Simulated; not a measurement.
# S4SbCo3, a composed functional: a self-consistent calculation at fixed positions

Program: an electronic-structure code (development build), plane waves with its own PAW datasets. The cell is a known structure type with other elements put in, at an estimated volume. It was generated, and needn't be a real material.

## Input

Lengths are in Å, energies in eV and positions fractional. Keys for the starting density, mixing and convergence are left out.

```yaml
crystal:
  lattice:
    - [0.0, 5.27945032, 0.0]
    - [5.27945032, 0.0, 0.0]
    - [2.63972467, 2.63972467, -5.27019549]
  atoms:
    - { symbol: S, position: [0.61685, 0.61685, 0.25784] }
    - { symbol: S, position: [0.38315, 0.87469, 0.74216] }
    - { symbol: S, position: [0.12531, 0.12531, 0.25784] }
    - { symbol: S, position: [0.87469, 0.38315, 0.74216] }
    - { symbol: Sb, position: [0.0, 0.0, 0.0] }
    - { symbol: Co, position: [0.25, 0.75, 0.5] }
    - { symbol: Co, position: [0.75, 0.25, 0.5] }
    - { symbol: Co, position: [0.5, 0.5, 0.0] }
kpoints:
  mp_grid: { grid: [4, 4, 4], shift: [0.0, 0.0, 0.5] }
magnetization:
  spin_polarized: false
scf:
  occupations: { method: fermi_dirac }
  lower_state_search: "off"
hamiltonian:
  pseudopotentials: { kind: paw }
  xc: { exchange: { rpbe: 0.13, b88: 0.87 }, correlation: pbe }
basis:
  ecutwfc: 420
```

## Result

- Free energy: -25525.6144 eV per cell, -3190.7018 eV per atom (its zero depends on the PAW datasets)
- Energy extrapolated to zero smearing: -25525.4325 eV per cell
- Valence electrons: 90
- k-points at the start of the run: 11
- Spin: not polarised

Electrons near each atom are the smooth valence density's integral over a sphere (radii in Å: S 1.32, Sb 1.40, Co 1.39). The spheres may overlap, only waves up to 11 Å⁻¹ are summed, and the values aren't ionic charges.

| Atom | Electrons |
|---|---|
| S 1 | 5.55 |
| S 2 | 5.55 |
| S 3 | 5.55 |
| S 4 | 5.55 |
| Sb 5 | 13.52 |
| Co 6 | 16.88 |
| Co 7 | 16.88 |
| Co 8 | 16.82 |

Long-wave Fourier components of the smooth valence density, as its integral over the cell times exp(-iG·r), in electrons:

| h k l | d, Å | Re | Im |
|---|---|---|---|
| 0 0 1 | 5.270 | -4.02 | 0.00 |
| 0 1 0 | 4.720 | -3.59 | 0.00 |
| 0 1 1 | 4.720 | -3.59 | 0.00 |
| 1 0 0 | 4.720 | -3.59 | 0.00 |
| 1 0 1 | 4.720 | -3.59 | 0.00 |
| 1 -1 0 | 3.733 | -3.61 | 0.00 |
| 1 1 1 | 3.733 | -3.61 | 0.00 |
| 1 1 0 | 3.046 | 47.0 | -10.6 |
| 1 -1 1 | 3.046 | 47.0 | -10.6 |
| 1 -1 -1 | 3.046 | 47.0 | 10.6 |
| 1 1 2 | 3.046 | 47.0 | 10.6 |
| 0 1 2 | 2.925 | -3.66 | 0.00 |
| 0 1 -1 | 2.925 | -3.66 | 0.00 |
| 1 0 2 | 2.925 | -3.66 | 0.00 |

This state isn't known to be the ground state.
